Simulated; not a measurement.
# V2P2, r2SCAN +U: a self-consistent calculation at fixed positions

Program: an electronic-structure code (development build), plane waves with its own PAW datasets. The cell is a known structure type with other elements put in, at an estimated volume. It was generated, and needn't be a real material.

## Input

Lengths are in Å, energies in eV and positions fractional. Keys for the starting density, mixing and convergence are left out.

```yaml
crystal:
  lattice:
    - [5.14350651, 2.57175325, 2.57175325]
    - [2.57175325, 5.14350651, 2.57175325]
    - [2.57175325, 2.57175325, 5.14350651]
  atoms:
    - { symbol: V, position: [0.0, 0.0, 0.0], spin: 2.0 }
    - { symbol: V, position: [0.5, 0.5, 0.5], spin: -2.0 }
    - { symbol: P, position: [0.25, 0.25, 0.25] }
    - { symbol: P, position: [0.75, 0.75, 0.75] }
kpoints:
  mp_grid: { grid: [6, 6, 6], shift: [0.0, 0.0, 0.0] }
magnetization:
  spin_polarized: true
scf:
  occupations: { method: gaussian, width: 0.0165 }
hamiltonian:
  pseudopotentials: { kind: paw }
  xc: r2scan
  hubbard:
    projectors: all-electron-ortho-atomic
    sites: [{ species: V, l: d, u_eff: 2.42 }]
basis:
  ecutwfc: 500
```

## Result

- Free energy: -7351.2888 eV per cell, -1837.8222 eV per atom (its zero depends on the PAW datasets)
- Energy extrapolated to zero smearing: -7351.2888 eV per cell
- Valence electrons: 36
- k-points at the start of the run: 112 (the crystal's symmetry wasn't imposed)
- Spin: collinear
- Total spin moment of the cell: about 0.0 μB

Electrons near each atom are the smooth valence density's integral over a sphere (radii in Å: V 1.40, P 1.39). The spheres may overlap, only waves up to 11 Å⁻¹ are summed, and the values aren't ionic charges. The spin moments are the program's own, from other spheres that don't overlap.

| Atom | Electrons | Spin moment, μB |
|---|---|---|
| V 1 | 11.94 | 2.09 |
| V 2 | 11.94 | -2.10 |
| P 3 | 4.71 | 0.00 |
| P 4 | 4.71 | 0.00 |

Long-wave Fourier components of the smooth valence density, as the integral over the cell of the density times exp(-iG·r), in electrons:

| h k l | d, Å | Re | Im |
|---|---|---|---|
| 0 0 1 | 3.102 | -0.03 | 0.00 |
| 0 1 0 | 3.102 | 0.03 | 0.00 |
| 1 0 1 | 2.970 | 12.9 | 0.00 |
| 1 1 0 | 2.970 | 12.9 | 0.00 |
| 0 1 1 | 2.970 | 12.9 | 0.00 |
| 2 2 2 | 2.970 | 12.9 | 0.00 |
| 2 1 1 | 2.572 | 17.1 | 0.00 |
| 1 1 2 | 2.572 | 17.0 | 0.00 |
| 1 2 1 | 2.572 | 17.0 | 0.00 |
| 2 1 2 | 2.360 | -0.06 | 0.00 |
| 2 2 1 | 2.360 | 0.06 | 0.00 |
| 2 2 3 | 1.980 | -0.15 | 0.00 |
| 2 3 2 | 1.980 | 0.15 | 0.00 |
| 1 0 -1 | 1.819 | 10.4 | 0.00 |

This state isn't known to be the ground state.
